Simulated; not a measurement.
# O10Sr2CsTa3, PBEsol: a self-consistent calculation at fixed positions

Program: an electronic-structure code (development build), plane waves with its own PAW datasets. The cell is a slab in vacuum. It was generated, and needn't be a real material.

## Input

Lengths are in Å, energies in eV and positions fractional. Keys for the starting density, mixing and convergence are left out.

```yaml
crystal:
  lattice:
    - [16.293502, 0.0, 0.0]
    - [-0.043747, -3.898225, 0.0]
    - [0.0, 0.0, 19.17629123]
  atoms:
    - { symbol: O, position: [0.26076, 0.523555, 0.45105489] }
    - { symbol: O, position: [0.234198, 0.995689, 0.55504823] }
    - { symbol: O, position: [0.731336, 0.495256, 0.46288558] }
    - { symbol: O, position: [0.736034, 0.012376, 0.55166431] }
    - { symbol: Sr, position: [0.132678, 0.508931, 0.55674432] }
    - { symbol: Sr, position: [0.837979, 0.509134, 0.55104536] }
    - { symbol: O, position: [0.387919, 0.969984, 0.44512208] }
    - { symbol: O, position: [0.595347, 0.971304, 0.44777583] }
    - { symbol: Cs, position: [0.495327, 0.482518, 0.55149401] }
    - { symbol: Ta, position: [0.279228, 0.987748, 0.44981635] }
    - { symbol: Ta, position: [0.723593, 0.998386, 0.44841067] }
    - { symbol: O, position: [0.129838, 0.97959, 0.44735451] }
    - { symbol: O, position: [0.871521, 0.022924, 0.4481317] }
    - { symbol: O, position: [0.989843, 0.471173, 0.44325568] }
    - { symbol: O, position: [0.996868, 0.985797, 0.55049122] }
    - { symbol: Ta, position: [0.995815, 0.983755, 0.44712447] }
kpoints:
  mp_grid: { grid: [2, 5, 1], shift: [0.0, 0.5, 0.0] }
magnetization:
  spin_polarized: false
scf:
  occupations: { method: cold, width: 0.013 }
  lower_state_search: "off"
hamiltonian:
  pseudopotentials: { kind: paw }
  xc: pbesol
efield:
  axis: 3
  dipole_correction: true
basis:
  ecutwfc: 420
```

## Result

- Free energy: -47607.0943 eV per cell, -2975.4434 eV per atom (its zero depends on the PAW datasets)
- Energy extrapolated to zero smearing: -47607.0943 eV per cell
- Valence electrons: 128
- k-points at the start of the run: 6
- Spin: not polarised

Electrons near each atom are the smooth valence density's integral over a sphere (radii in Å: O 0.95, Sr 1.40, Cs 1.40, Ta 1.40). The spheres may overlap, only waves up to 11 Å⁻¹ are summed, and the values aren't ionic charges.

| Atom | Electrons |
|---|---|
| O 1 | 5.77 |
| O 2 | 5.54 |
| O 3 | 5.77 |
| O 4 | 5.60 |
| Sr 5 | 7.98 |
| Sr 6 | 8.04 |
| O 7 | 5.69 |
| O 8 | 5.44 |
| Cs 9 | 6.66 |
| Ta 10 | 11.89 |
| Ta 11 | 11.38 |
| O 12 | 5.53 |
| O 13 | 5.61 |
| O 14 | 5.77 |
| O 15 | 5.57 |
| Ta 16 | 11.56 |

Long-wave Fourier components of the smooth valence density, as its integral over the cell times exp(-iG·r), in electrons:

| h k l | d, Å | Re | Im |
|---|---|---|---|
| 0 0 1 | 19.176 | -120 | -10.4 |
| 1 0 0 | 16.293 | 20.6 | 1.00 |
| 1 0 1 | 12.416 | -19.5 | -2.09 |
| 1 0 -1 | 12.416 | -19.0 | -0.29 |
| 0 0 2 | 9.588 | 96.4 | 19.2 |
| 1 0 2 | 8.263 | 15.9 | 3.16 |
| 1 0 -2 | 8.263 | 14.8 | 0.22 |
| 2 0 0 | 8.146 | -16.2 | -1.07 |
| 2 0 1 | 7.498 | 17.1 | 2.67 |
| 2 0 -1 | 7.498 | 13.8 | -0.77 |
| 0 0 3 | 6.392 | -63.6 | -25.5 |
| 2 0 2 | 6.208 | -16.4 | -3.84 |
| 2 0 -2 | 6.208 | -10.5 | 2.57 |
| 1 0 3 | 5.950 | -10.6 | -3.83 |

This state isn't known to be the ground state.
